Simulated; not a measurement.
# Hf2Ga2Se2, r2SCAN with spin-orbit coupling: a self-consistent calculation at fixed positions

Program: an electronic-structure code (development build), plane waves with its own PAW datasets. The cell is a known structure type with other elements put in, then strained and with its atoms displaced. It was generated, and needn't be a real material.

## Input

Lengths are in Å, energies in eV and positions fractional. Keys for the starting density, mixing and convergence are left out.

```yaml
crystal:
  lattice:
    - [3.695454, 0.036826, -0.033932]
    - [0.036826, 3.684801, -0.010004]
    - [-0.077773, -0.022928, 8.414242]
  atoms:
    - { symbol: Hf, position: [0.009401, 0.534541, 0.262245] }
    - { symbol: Hf, position: [0.526827, 0.939338, 0.719764] }
    - { symbol: Ga, position: [0.047397, 0.039438, 0.99825] }
    - { symbol: Ga, position: [0.534491, 0.487447, 0.985254] }
    - { symbol: Se, position: [0.01395, 0.510492, 0.606789] }
    - { symbol: Se, position: [0.46224, 0.974538, 0.36737] }
kpoints:
  mp_grid: { grid: [5, 5, 2], shift: [0.0, 0.0, 0.0] }
magnetization:
  noncollinear: true
  spin_orbit: true
scf:
  occupations: { method: fermi_dirac, width: 0.1266 }
hamiltonian:
  pseudopotentials: { kind: paw_fr }
  xc: r2scan
basis:
  ecutwfc: 500
```

## Result

- Free energy: -49945.3695 eV per cell, -8324.2283 eV per atom (its zero depends on the PAW datasets)
- Energy extrapolated to zero smearing: -49945.3033 eV per cell
- Valence electrons: 110
- k-points at the start of the run: 26
- Spin: spinor wavefunctions, with every site's spin moment under 0.01 μB

Electrons near each atom are the smooth valence density's integral over a sphere (radii in Å: Hf 1.40, Ga 1.40, Se 1.40). The spheres may overlap, only waves up to 11 Å⁻¹ are summed, and the values aren't ionic charges.

| Atom | Electrons |
|---|---|
| Hf 1 | 23.94 |
| Hf 2 | 23.90 |
| Ga 3 | 12.27 |
| Ga 4 | 12.29 |
| Se 5 | 15.31 |
| Se 6 | 15.33 |

Long-wave Fourier components of the smooth valence density, as its integral over the cell times exp(-iG·r), in electrons:

| h k l | d, Å | Re | Im |
|---|---|---|---|
| 0 0 1 | 8.413 | -3.89 | -0.88 |
| 0 0 2 | 4.207 | -16.9 | -2.03 |
| 1 0 0 | 3.694 | 0.34 | -2.64 |
| 0 1 0 | 3.684 | -1.37 | 11.0 |
| 1 0 -1 | 3.406 | 6.18 | 23.2 |
| 0 1 -1 | 3.381 | 1.10 | -25.1 |
| 0 1 1 | 3.368 | -2.53 | 11.8 |
| 1 0 1 | 3.360 | -5.35 | -20.2 |
| 0 0 3 | 2.804 | 42.4 | 8.01 |
| 1 0 -2 | 2.801 | -0.39 | 10.8 |
| 0 1 -2 | 2.779 | -2.62 | -22.8 |
| 0 1 2 | 2.764 | -0.82 | -1.26 |
| 1 0 2 | 2.751 | 4.56 | -15.2 |
| 1 1 0 | 2.635 | -34.1 | -6.91 |

This state isn't known to be the ground state.
